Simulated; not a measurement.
# Zr2V4, r2SCANh: a self-consistent calculation at fixed positions

Program: an electronic-structure code (development build), plane waves with its own PAW datasets. The cell is a known structure type with other elements put in, at an estimated volume. It was generated, and needn't be a real material.

## Input

Lengths are in Å, energies in eV and positions fractional. Keys for the starting density, mixing and convergence are left out.

```yaml
crystal:
  lattice:
    - [0.0, 3.640054, 3.640054]
    - [3.640054, 0.0, 3.640054]
    - [3.640054, 3.640054, 0.0]
  atoms:
    - { symbol: Zr, position: [0.0, 0.0, 0.0] }
    - { symbol: Zr, position: [0.25, 0.25, 0.25] }
    - { symbol: V, position: [0.625, 0.625, 0.625] }
    - { symbol: V, position: [0.125, 0.625, 0.625] }
    - { symbol: V, position: [0.625, 0.625, 0.125] }
    - { symbol: V, position: [0.625, 0.125, 0.625] }
kpoints:
  mp_grid: { grid: [3, 3, 3], shift: [0, 0, 0] }
magnetization:
  spin_polarized: false
scf:
  occupations: { method: gaussian, width: 0.1022 }
hamiltonian:
  pseudopotentials: { kind: paw }
  xc: r2scanh
basis:
  ecutwfc: 500
```

## Result

The hybrid ran on the mesh above. Its free energy and density were then corrected to a 4×4×4 mesh, by adding the change that an r2SCAN run showed between the two meshes.

- Free energy: -20053.1607 eV per cell, -3342.1935 eV per atom (its zero depends on the PAW datasets)
- Valence electrons: 76
- k-points at the start of the run: 4
- Spin: not polarised

Electrons near each atom are the smooth valence density's integral over a sphere (radii in Å: Zr 1.40, V 1.40). The spheres may overlap, only waves up to 11 Å⁻¹ are summed, and the values aren't ionic charges.

| Atom | Electrons |
|---|---|
| Zr 1 | 10.14 |
| Zr 2 | 10.14 |
| V 3 | 12.50 |
| V 4 | 12.50 |
| V 5 | 12.50 |
| V 6 | 12.50 |

Long-wave Fourier components of the smooth valence density, as its integral over the cell times exp(-iG·r), in electrons:

| h k l | d, Å | Re | Im |
|---|---|---|---|
| 0 0 1 | 4.203 | -6.28 | 6.28 |
| 0 1 0 | 4.203 | -6.28 | 6.28 |
| 1 0 0 | 4.203 | -6.28 | 6.28 |
| 1 1 1 | 4.203 | -6.28 | -6.28 |
| 0 1 -1 | 2.574 | 9.70 | 0.00 |
| 1 0 -1 | 2.574 | 9.70 | 0.00 |
| 1 1 2 | 2.574 | 9.70 | 0.00 |
| 1 2 1 | 2.574 | 9.70 | 0.00 |
| 1 -1 0 | 2.574 | 9.70 | 0.00 |
| 2 1 1 | 2.574 | 9.70 | 0.00 |
| 0 1 2 | 2.195 | 12.6 | 12.6 |
| 0 2 1 | 2.195 | 12.6 | 12.6 |
| 1 0 2 | 2.195 | 12.6 | 12.6 |
| 1 1 -1 | 2.195 | 12.6 | -12.6 |

This state isn't known to be the ground state.
